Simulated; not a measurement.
# Os4Sb4, a composed functional +U: a self-consistent calculation at fixed positions

Program: an electronic-structure code (development build), plane waves with its own PAW datasets. The cell is a known structure type with other elements put in, then strained and with its atoms displaced. It was generated, and needn't be a real material.

## Input

Lengths are in Å, energies in eV and positions fractional. Keys for the starting density, mixing and convergence are left out.

```yaml
crystal:
  lattice:
    - [5.80722, -0.011027, -0.011036]
    - [-0.012241, 6.304303, 0.014167]
    - [-0.007283, 0.008422, 3.891016]
  atoms:
    - { symbol: Os, position: [0.000743, 0.206122, 0.253912] }
    - { symbol: Os, position: [0.99045, 0.795674, 0.757452] }
    - { symbol: Os, position: [0.507843, 0.704659, 0.735328] }
    - { symbol: Os, position: [0.503977, 0.2943, 0.242183] }
    - { symbol: Sb, position: [0.199367, 0.570771, 0.26137] }
    - { symbol: Sb, position: [0.796996, 0.413833, 0.742346] }
    - { symbol: Sb, position: [0.297779, 0.085922, 0.743725] }
    - { symbol: Sb, position: [0.699157, 0.918358, 0.244541] }
kpoints:
  mp_grid: { grid: [3, 3, 5], shift: [0.0, 0.5, 0.5] }
magnetization:
  spin_polarized: false
scf:
  occupations: { method: fermi_dirac }
  lower_state_search: "off"
hamiltonian:
  pseudopotentials: { kind: paw }
  xc: { exchange: { b88: 0.59, slater: 0.41 }, correlation: pbe }
  hubbard:
    projectors: all-electron-ortho-atomic
    sites: [{ species: Os, l: d, u_eff: 2.5 }]
basis:
  ecutwfc: 420
```

## Result

- Free energy: -70684.0927 eV per cell, -8835.5116 eV per atom (its zero depends on the PAW datasets)
- Energy extrapolated to zero smearing: -70684.0077 eV per cell
- Valence electrons: 124
- k-points at the start of the run: 23
- Spin: not polarised

Electrons near each atom are the smooth valence density's integral over a sphere (radii in Å: Os 1.40, Sb 1.40). The spheres may overlap, only waves up to 11 Å⁻¹ are summed, and the values aren't ionic charges.

| Atom | Electrons |
|---|---|
| Os 1 | 15.22 |
| Os 2 | 15.11 |
| Os 3 | 15.15 |
| Os 4 | 15.22 |
| Sb 5 | 13.48 |
| Sb 6 | 13.53 |
| Sb 7 | 13.47 |
| Sb 8 | 13.54 |

Eigenvalues of the Hubbard occupation matrices (for one spin):

- Os 1 5d: 0.66 0.69 0.70 0.85 0.88
- Os 2 5d: 0.65 0.68 0.70 0.84 0.87
- Os 3 5d: 0.65 0.68 0.70 0.85 0.87
- Os 4 5d: 0.66 0.69 0.70 0.84 0.88

Long-wave Fourier components of the smooth valence density, as its integral over the cell times exp(-iG·r), in electrons:

| h k l | d, Å | Re | Im |
|---|---|---|---|
| 0 1 0 | 6.304 | -0.40 | -1.47 |
| 1 0 0 | 5.807 | -0.08 | 1.79 |
| 1 -1 0 | 4.279 | 3.13 | 0.66 |
| 1 1 0 | 4.263 | -0.18 | 0.22 |
| 0 0 1 | 3.891 | -1.56 | -0.06 |
| 0 1 1 | 3.318 | -18.8 | -0.03 |
| 0 1 -1 | 3.305 | 21.1 | -0.72 |
| 1 0 -1 | 3.238 | 1.21 | 0.88 |
| 1 0 1 | 3.227 | -0.57 | 0.84 |
| 0 2 0 | 3.152 | -13.3 | 0.83 |
| 2 0 0 | 2.904 | 7.34 | -0.94 |
| 1 -1 -1 | 2.887 | -27.9 | -2.53 |
| 1 1 1 | 2.874 | 27.8 | 2.05 |
| 1 1 -1 | 2.874 | -28.1 | 2.04 |

This state isn't known to be the ground state.
